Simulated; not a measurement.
# Ru4SnMg, PBE0: a self-consistent calculation at fixed positions

Program: an electronic-structure code (development build), plane waves with its own PAW datasets. The cell is a known structure type with other elements put in, at an estimated volume. It was generated, and needn't be a real material.

## Input

Lengths are in Å, energies in eV and positions fractional. Keys for the starting density, mixing and convergence are left out.

```yaml
crystal:
  lattice:
    - [0.0, 3.527839, 3.527839]
    - [3.527839, 0.0, 3.527839]
    - [3.527839, 3.527839, 0.0]
  atoms:
    - { symbol: Ru, position: [0.625, 0.625, 0.625] }
    - { symbol: Ru, position: [0.125, 0.625, 0.625] }
    - { symbol: Ru, position: [0.625, 0.625, 0.125] }
    - { symbol: Ru, position: [0.625, 0.125, 0.625] }
    - { symbol: Sn, position: [0.0, 0.0, 0.0] }
    - { symbol: Mg, position: [0.25, 0.25, 0.25] }
kpoints:
  mp_grid: { grid: [3, 3, 3], shift: [0, 0, 0] }
magnetization:
  spin_polarized: false
scf:
  occupations: { method: fermi_dirac }
hamiltonian:
  pseudopotentials: { kind: paw }
  xc: pbe0
basis:
  ecutwfc: 420
```

## Result

The hybrid ran on the mesh above. Its free energy and density were then corrected to a 5×5×5 mesh, by adding the change that a PBE run showed between the two meshes.

- Free energy: -31468.9723 eV per cell, -5244.8287 eV per atom (its zero depends on the PAW datasets)
- Valence electrons: 88
- k-points at the start of the run: 4
- Spin: not polarised

Electrons near each atom are the smooth valence density's integral over a sphere (radii in Å: Ru 1.40, Sn 1.40, Mg 1.40). The spheres may overlap, only waves up to 11 Å⁻¹ are summed, and the values aren't ionic charges.

| Atom | Electrons |
|---|---|
| Ru 1 | 15.69 |
| Ru 2 | 15.69 |
| Ru 3 | 15.69 |
| Ru 4 | 15.69 |
| Sn 5 | 12.34 |
| Mg 6 | 9.20 |

Long-wave Fourier components of the smooth valence density, as its integral over the cell times exp(-iG·r), in electrons:

| h k l | d, Å | Re | Im |
|---|---|---|---|
| 0 1 0 | 4.074 | -6.92 | 8.95 |
| 1 0 0 | 4.074 | -6.92 | 8.95 |
| 0 0 1 | 4.074 | -6.92 | 8.95 |
| 1 1 1 | 4.074 | -6.92 | -8.95 |
| 1 1 0 | 3.528 | 1.59 | 0.00 |
| 0 1 1 | 3.528 | 1.59 | 0.00 |
| 1 0 1 | 3.528 | 1.59 | 0.00 |
| 1 -1 0 | 2.495 | 13.2 | 0.00 |
| 0 1 -1 | 2.495 | 13.2 | 0.00 |
| 1 0 -1 | 2.495 | 13.2 | 0.00 |
| 1 2 1 | 2.495 | 13.2 | 0.00 |
| 2 1 1 | 2.495 | 13.2 | 0.00 |
| 1 1 2 | 2.495 | 13.2 | 0.00 |
| 1 2 0 | 2.127 | 14.7 | 15.0 |

This state isn't known to be the ground state.
